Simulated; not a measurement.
# Si2Ru2Sm2, r2SCAN: a self-consistent calculation at fixed positions

Program: an electronic-structure code (development build), plane waves with its own PAW datasets. The cell matches entry 1536476 of the Crystallography Open Database, at 0.993 times its volume per atom.

## Input

Lengths are in Å, energies in eV and positions fractional. Keys for the starting density, mixing and convergence are left out.

```yaml
crystal:
  lattice:
    - [4.17303398, 0.0, 0.0]
    - [0.0, 4.17303398, 0.0]
    - [0.0, 0.0, 6.67007058]
  atoms:
    - { symbol: Si, position: [0.25, 0.25, 0.175] }
    - { symbol: Si, position: [0.75, 0.75, 0.825] }
    - { symbol: Ru, position: [0.75, 0.25, 0.0] }
    - { symbol: Ru, position: [0.25, 0.75, 0.0] }
    - { symbol: Sm, position: [0.25, 0.25, 0.679] }
    - { symbol: Sm, position: [0.75, 0.75, 0.321] }
kpoints:
  mp_grid: { grid: [4, 4, 3], shift: [0.5, 0.5, 0.5] }
magnetization:
  spin_polarized: false
scf:
  occupations: { method: gaussian, width: 0.0379 }
  lower_state_search: standard
hamiltonian:
  pseudopotentials: { kind: paw }
  xc: r2scan
basis:
  ecutwfc: 500
```

## Result

- Free energy: -29570.4793 eV per cell, -4928.4132 eV per atom (its zero depends on the PAW datasets)
- Energy extrapolated to zero smearing: -29570.4789 eV per cell
- Valence electrons: 72
- k-points at the start of the run: 24 (the crystal's symmetry wasn't imposed)
- Spin: not polarised

Electrons near each atom are the smooth valence density's integral over a sphere (radii in Å: Si 1.40, Ru 1.40, Sm 1.40). The spheres may overlap, only waves up to 11 Å⁻¹ are summed, and the values aren't ionic charges.

| Atom | Electrons |
|---|---|
| Si 1 | 3.92 |
| Si 2 | 3.92 |
| Ru 3 | 15.59 |
| Ru 4 | 15.57 |
| Sm 5 | 13.78 |
| Sm 6 | 13.78 |

Long-wave Fourier components of the smooth valence density, as its integral over the cell times exp(-iG·r), in electrons:

| h k l | d, Å | Re | Im |
|---|---|---|---|
| 0 0 1 | 6.670 | 19.8 | 0.00 |
| 0 1 1 | 3.538 | 15.2 | -0.01 |
| 0 1 -1 | 3.538 | -15.2 | -0.01 |
| 1 0 1 | 3.538 | 15.2 | 0.01 |
| 1 0 -1 | 3.538 | -15.2 | 0.01 |
| 0 0 2 | 3.335 | 7.26 | 0.00 |
| 1 1 0 | 2.951 | -0.09 | 0.00 |
| 1 -1 0 | 2.951 | 0.09 | 0.00 |
| 1 1 1 | 2.699 | 23.5 | 0.00 |
| 1 1 -1 | 2.699 | 23.5 | 0.00 |
| 1 -1 1 | 2.699 | -23.5 | 0.00 |
| 1 -1 -1 | 2.699 | -23.5 | 0.00 |
| 0 1 2 | 2.605 | -12.6 | 0.00 |
| 0 1 -2 | 2.605 | 12.6 | 0.00 |

This state isn't known to be the ground state.
